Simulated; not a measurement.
# Zn6Lu2Li2AgAl, r2SCAN: a self-consistent calculation at fixed positions

Program: an electronic-structure code (development build), plane waves with its own PAW datasets. The cell is a stack of two films. It was generated, and needn't be a real material.

## Input

Lengths are in Å, energies in eV and positions fractional. Keys for the starting density, mixing and convergence are left out.

```yaml
crystal:
  lattice:
    - [4.375843, -0.016288, 0.025794]
    - [0.022386, -5.765263, -0.002554]
    - [0.048693, 0.003508, 8.319178]
  atoms:
    - { symbol: Zn, position: [0.175291, 0.627433, 0.469138] }
    - { symbol: Zn, position: [0.656973, 0.647959, 0.110886] }
    - { symbol: Zn, position: [0.679751, 0.896216, 0.383729] }
    - { symbol: Zn, position: [0.210146, 0.345867, 0.220887] }
    - { symbol: Lu, position: [0.177013, 0.130551, 0.509801] }
    - { symbol: Lu, position: [0.689335, 0.105569, 0.077085] }
    - { symbol: Zn, position: [0.17092, 0.882625, 0.201799] }
    - { symbol: Zn, position: [0.6749, 0.377216, 0.395433] }
    - { symbol: Li, position: [0.205049, 0.085317, 0.798853] }
    - { symbol: Ag, position: [0.769802, 0.364617, 0.778376] }
    - { symbol: Al, position: [0.280172, 0.605799, 0.79712] }
    - { symbol: Li, position: [0.694916, 0.854967, 0.755545] }
kpoints:
  mp_grid: { grid: [4, 3, 2], shift: [0.0, 0.0, 0.0] }
magnetization:
  spin_polarized: false
scf:
  occupations: { method: fermi_dirac }
  lower_state_search: "off"
hamiltonian:
  pseudopotentials: { kind: paw }
  xc: r2scan
basis:
  ecutwfc: 500
```

## Result

- Free energy: -57995.4015 eV per cell, -4832.9501 eV per atom (its zero depends on the PAW datasets)
- Energy extrapolated to zero smearing: -57995.3333 eV per cell
- Valence electrons: 150
- k-points at the start of the run: 14
- Spin: not polarised

Electrons near each atom are the smooth valence density's integral over a sphere (radii in Å: Zn 1.40, Lu 1.40, Li 1.40, Ag 1.40, Al 1.40). The spheres may overlap, only waves up to 11 Å⁻¹ are summed, and the values aren't ionic charges.

| Atom | Electrons |
|---|---|
| Zn 1 | 11.36 |
| Zn 2 | 11.30 |
| Zn 3 | 11.45 |
| Zn 4 | 11.47 |
| Lu 5 | 22.99 |
| Lu 6 | 22.98 |
| Zn 7 | 11.51 |
| Zn 8 | 11.41 |
| Li 9 | 2.99 |
| Ag 10 | 18.19 |
| Al 11 | 1.95 |
| Li 12 | 2.87 |

Long-wave Fourier components of the smooth valence density, as its integral over the cell times exp(-iG·r), in electrons:

| h k l | d, Å | Re | Im |
|---|---|---|---|
| 0 0 1 | 8.319 | -12.3 | -30.2 |
| 0 1 0 | 5.765 | 12.4 | -26.8 |
| 0 1 -1 | 4.740 | -7.80 | 14.6 |
| 0 1 1 | 4.736 | 11.8 | -9.80 |
| 1 0 0 | 4.375 | 0.41 | 13.6 |
| 0 0 2 | 4.159 | 9.08 | -7.36 |
| 1 0 1 | 3.891 | -21.3 | 39.0 |
| 1 0 -1 | 3.854 | -7.96 | 25.6 |
| 1 1 0 | 3.498 | 6.54 | -9.30 |
| 1 -1 0 | 3.473 | -4.18 | -2.30 |
| 0 1 -2 | 3.375 | 19.4 | 11.1 |
| 0 1 2 | 3.372 | 17.5 | -16.9 |
| 1 1 1 | 3.235 | 24.4 | 19.9 |
| 1 -1 1 | 3.216 | -6.16 | -0.36 |

This state isn't known to be the ground state.
